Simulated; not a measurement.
# Ir2Cr4Cl6, r2SCAN: a self-consistent calculation at fixed positions

Program: an electronic-structure code (development build), plane waves with its own PAW datasets. The cell is disordered. It was generated, and needn't be a real material.

## Input

Lengths are in Å, energies in eV and positions fractional. Keys for the starting density, mixing and convergence are left out.

```yaml
crystal:
  lattice:
    - [5.854983, -0.48811, 0.790134]
    - [-0.581684, 7.249199, -0.644587]
    - [-1.300141, -0.329017, 6.312779]
  atoms:
    - { symbol: Ir, position: [0.386942, 0.003663, 0.216304] }
    - { symbol: Ir, position: [0.922933, 0.964315, 0.424572] }
    - { symbol: Cr, position: [0.015071, 0.646936, 0.083521] }
    - { symbol: Cr, position: [0.767549, 0.241483, 0.786011] }
    - { symbol: Cr, position: [0.786437, 0.342445, 0.336947] }
    - { symbol: Cr, position: [0.497356, 0.556416, 0.921017] }
    - { symbol: Cl, position: [0.323512, 0.844193, 0.596367] }
    - { symbol: Cl, position: [0.556455, 0.649755, 0.368088] }
    - { symbol: Cl, position: [0.761956, 0.922933, 0.991177] }
    - { symbol: Cl, position: [0.362919, 0.338124, 0.525468] }
    - { symbol: Cl, position: [0.204722, 0.130442, 0.79657] }
    - { symbol: Cl, position: [0.198955, 0.326394, 0.148141] }
kpoints:
  mp_grid: { grid: [3, 3, 3], shift: [0.5, 0.5, 0.5] }
magnetization:
  spin_polarized: false
scf:
  occupations: { method: cold, width: 0.2129 }
  lower_state_search: "off"
hamiltonian:
  pseudopotentials: { kind: paw }
  xc: r2scan
basis:
  ecutwfc: 500
```

## Result

- Free energy: -43907.0722 eV per cell, -3658.9227 eV per atom (its zero depends on the PAW datasets)
- Energy extrapolated to zero smearing: -43907.0842 eV per cell
- Valence electrons: 132
- k-points at the start of the run: 14
- Spin: not polarised

Electrons near each atom are the smooth valence density's integral over a sphere (radii in Å: Ir 1.40, Cr 1.40, Cl 1.28). The spheres may overlap, only waves up to 11 Å⁻¹ are summed, and the values aren't ionic charges.

| Atom | Electrons |
|---|---|
| Ir 1 | 15.42 |
| Ir 2 | 15.41 |
| Cr 3 | 12.61 |
| Cr 4 | 12.56 |
| Cr 5 | 12.60 |
| Cr 6 | 12.58 |
| Cl 7 | 6.13 |
| Cl 8 | 6.14 |
| Cl 9 | 6.13 |
| Cl 10 | 6.18 |
| Cl 11 | 6.16 |
| Cl 12 | 6.19 |

Long-wave Fourier components of the smooth valence density, as its integral over the cell times exp(-iG·r), in electrons:

| h k l | d, Å | Re | Im |
|---|---|---|---|
| 0 1 0 | 7.127 | 7.63 | -7.99 |
| 0 0 1 | 6.382 | 4.31 | -19.0 |
| 1 0 0 | 5.817 | -1.97 | 7.17 |
| 0 1 -1 | 5.107 | -22.8 | 13.6 |
| 1 -1 0 | 4.971 | -0.57 | -4.82 |
| 1 0 -1 | 4.499 | -1.01 | 1.36 |
| 0 1 1 | 4.466 | -6.45 | 2.00 |
| 1 1 0 | 4.152 | 16.2 | -6.10 |
| 1 0 1 | 4.124 | -6.02 | -9.96 |
| 1 -1 1 | 3.959 | -15.3 | 5.93 |
| 1 -1 -1 | 3.886 | 5.54 | -7.98 |
| 1 1 -1 | 3.728 | -12.5 | -12.5 |
| 0 2 0 | 3.563 | 7.56 | 2.74 |
| 1 -2 0 | 3.319 | -1.50 | -12.1 |

This state isn't known to be the ground state.
